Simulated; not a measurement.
# ZrRb2Cl6Si, HSE06: a self-consistent calculation at fixed positions

Program: an electronic-structure code (development build), plane waves with its own PAW datasets. The cell is a crystal's, with a point defect. It was generated, and needn't be a real material.

## Input

Lengths are in Å, energies in eV and positions fractional. Keys for the starting density, mixing and convergence are left out.

```yaml
crystal:
  lattice:
    - [-0.244208, 5.21742, 5.011485]
    - [4.963747, -0.124971, 4.892248]
    - [4.986563, 5.120999, -0.147787]
  atoms:
    - { symbol: Zr, position: [0.981903, 0.968503, 0.019565] }
    - { symbol: Rb, position: [0.29175, 0.288142, 0.221981] }
    - { symbol: Rb, position: [0.7739, 0.726438, 0.732746] }
    - { symbol: Cl, position: [0.773297, 0.191763, 0.268588] }
    - { symbol: Cl, position: [0.251922, 0.794773, 0.165088] }
    - { symbol: Cl, position: [0.232539, 0.761567, 0.752698] }
    - { symbol: Cl, position: [0.753662, 0.244204, 0.775583] }
    - { symbol: Cl, position: [0.2692, 0.244112, 0.726275] }
    - { symbol: Cl, position: [0.782683, 0.747287, 0.246959] }
    - { symbol: Si, position: [0.667797, 0.463299, 0.429843] }
kpoints:
  mp_grid: { grid: [2, 2, 2], shift: [0, 0, 0] }
magnetization:
  spin_polarized: false
scf:
  occupations: { method: fermi_dirac }
hamiltonian:
  pseudopotentials: { kind: paw }
  xc: hse06
basis:
  ecutwfc: 420
```

## Result

The hybrid ran on the mesh above. Its free energy and density were then corrected to a 3×3×3 mesh, by adding the change that a PBE run showed between the two meshes.

- Free energy: -17853.3097 eV per cell, -1785.3310 eV per atom (its zero depends on the PAW datasets)
- Valence electrons: 76
- k-points at the start of the run: 8
- Spin: not polarised

Electrons near each atom are the smooth valence density's integral over a sphere (radii in Å: Zr 1.40, Rb 1.40, Cl 1.28, Si 1.40). The spheres may overlap, only waves up to 11 Å⁻¹ are summed, and the values aren't ionic charges.

| Atom | Electrons |
|---|---|
| Zr 1 | 10.57 |
| Rb 2 | 7.45 |
| Rb 3 | 7.44 |
| Cl 4 | 6.38 |
| Cl 5 | 6.39 |
| Cl 6 | 6.29 |
| Cl 7 | 6.33 |
| Cl 8 | 6.23 |
| Cl 9 | 6.66 |
| Si 10 | 3.36 |

Long-wave Fourier components of the smooth valence density, as its integral over the cell times exp(-iG·r), in electrons:

| h k l | d, Å | Re | Im |
|---|---|---|---|
| 1 0 0 | 6.084 | 9.48 | 3.18 |
| 0 0 1 | 5.938 | 9.99 | -1.36 |
| 0 1 0 | 5.892 | 8.42 | 1.39 |
| 1 1 1 | 5.707 | 13.7 | 2.41 |
| 1 0 1 | 5.228 | 9.89 | -4.27 |
| 0 1 1 | 5.088 | 9.17 | 2.04 |
| 1 1 0 | 5.020 | 8.83 | 5.49 |
| 1 -1 0 | 3.728 | 9.51 | -5.05 |
| 1 0 -1 | 3.672 | 7.40 | -3.29 |
| 0 1 -1 | 3.634 | 10.4 | 4.71 |
| 2 1 1 | 3.608 | 7.92 | -0.41 |
| 1 1 2 | 3.570 | 11.2 | -0.49 |
| 1 2 1 | 3.483 | 8.92 | -1.19 |
| 2 0 1 | 3.181 | 7.69 | 0.51 |

This state isn't known to be the ground state.
